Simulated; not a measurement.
# Ag3Ho3Si3, PBE: a self-consistent calculation at fixed positions

Program: an electronic-structure code (development build), plane waves with its own PAW datasets. The cell is a known structure type with other elements put in, at an estimated volume. It was generated, and needn't be a real material.

## Input

Lengths are in Å, energies in eV and positions fractional. Keys for the starting density, mixing and convergence are left out.

```yaml
crystal:
  lattice:
    - [7.015253, 0.0, 0.0]
    - [-3.507627, 6.075388, 0.0]
    - [0.0, 0.0, 4.06026]
  atoms:
    - { symbol: Ag, position: [0.0, 0.0, 0.0] }
    - { symbol: Ho, position: [0.5867, 0.0, 0.0] }
    - { symbol: Ho, position: [0.4133, 0.4133, 0.0] }
    - { symbol: Ho, position: [0.0, 0.5867, 0.0] }
    - { symbol: Si, position: [0.2467, 0.0, 0.5] }
    - { symbol: Si, position: [0.7533, 0.7533, 0.5] }
    - { symbol: Si, position: [0.0, 0.2467, 0.5] }
    - { symbol: Ag, position: [0.3333, 0.6667, 0.5] }
    - { symbol: Ag, position: [0.6667, 0.3333, 0.5] }
kpoints:
  mp_grid: { grid: [3, 3, 5], shift: [0.0, 0.0, 0.0] }
magnetization:
  spin_polarized: false
scf:
  occupations: { method: fermi_dirac, width: 0.0239 }
  lower_state_search: "off"
hamiltonian:
  pseudopotentials: { kind: paw }
  xc: pbe
basis:
  ecutwfc: 420
```

## Result

- Free energy: -58631.4218 eV per cell, -6514.6024 eV per atom (its zero depends on the PAW datasets)
- Energy extrapolated to zero smearing: -58631.2888 eV per cell
- Valence electrons: 132
- k-points at the start of the run: 12
- Spin: not polarised

Electrons near each atom are the smooth valence density's integral over a sphere (radii in Å: Ag 1.40, Ho 1.40, Si 1.40). The spheres may overlap, only waves up to 11 Å⁻¹ are summed, and the values aren't ionic charges.

| Atom | Electrons |
|---|---|
| Ag 1 | 18.35 |
| Ho 2 | 19.05 |
| Ho 3 | 19.05 |
| Ho 4 | 19.05 |
| Si 5 | 3.24 |
| Si 6 | 3.24 |
| Si 7 | 3.24 |
| Ag 8 | 18.33 |
| Ag 9 | 18.33 |

Long-wave Fourier components of the smooth valence density, as its integral over the cell times exp(-iG·r), in electrons:

| h k l | d, Å | Re | Im |
|---|---|---|---|
| 1 -1 0 | 6.075 | -10.1 | 0.00 |
| 1 0 0 | 6.075 | -10.0 | 0.00 |
| 0 1 0 | 6.075 | -10.0 | 0.00 |
| 0 0 1 | 4.060 | 27.3 | 0.00 |
| 2 -1 0 | 3.508 | 21.6 | -25.7 |
| 1 -2 0 | 3.508 | 21.6 | 25.7 |
| 1 1 0 | 3.508 | 21.6 | 25.7 |
| 1 -1 1 | 3.376 | 15.4 | 0.00 |
| 1 -1 -1 | 3.376 | 15.4 | 0.00 |
| 0 1 1 | 3.376 | 15.4 | 0.00 |
| 0 1 -1 | 3.376 | 15.4 | 0.00 |
| 1 0 1 | 3.376 | 15.4 | 0.00 |
| 1 0 -1 | 3.376 | 15.4 | 0.00 |
| 2 -2 0 | 3.038 | 25.2 | 0.00 |

This state isn't known to be the ground state.
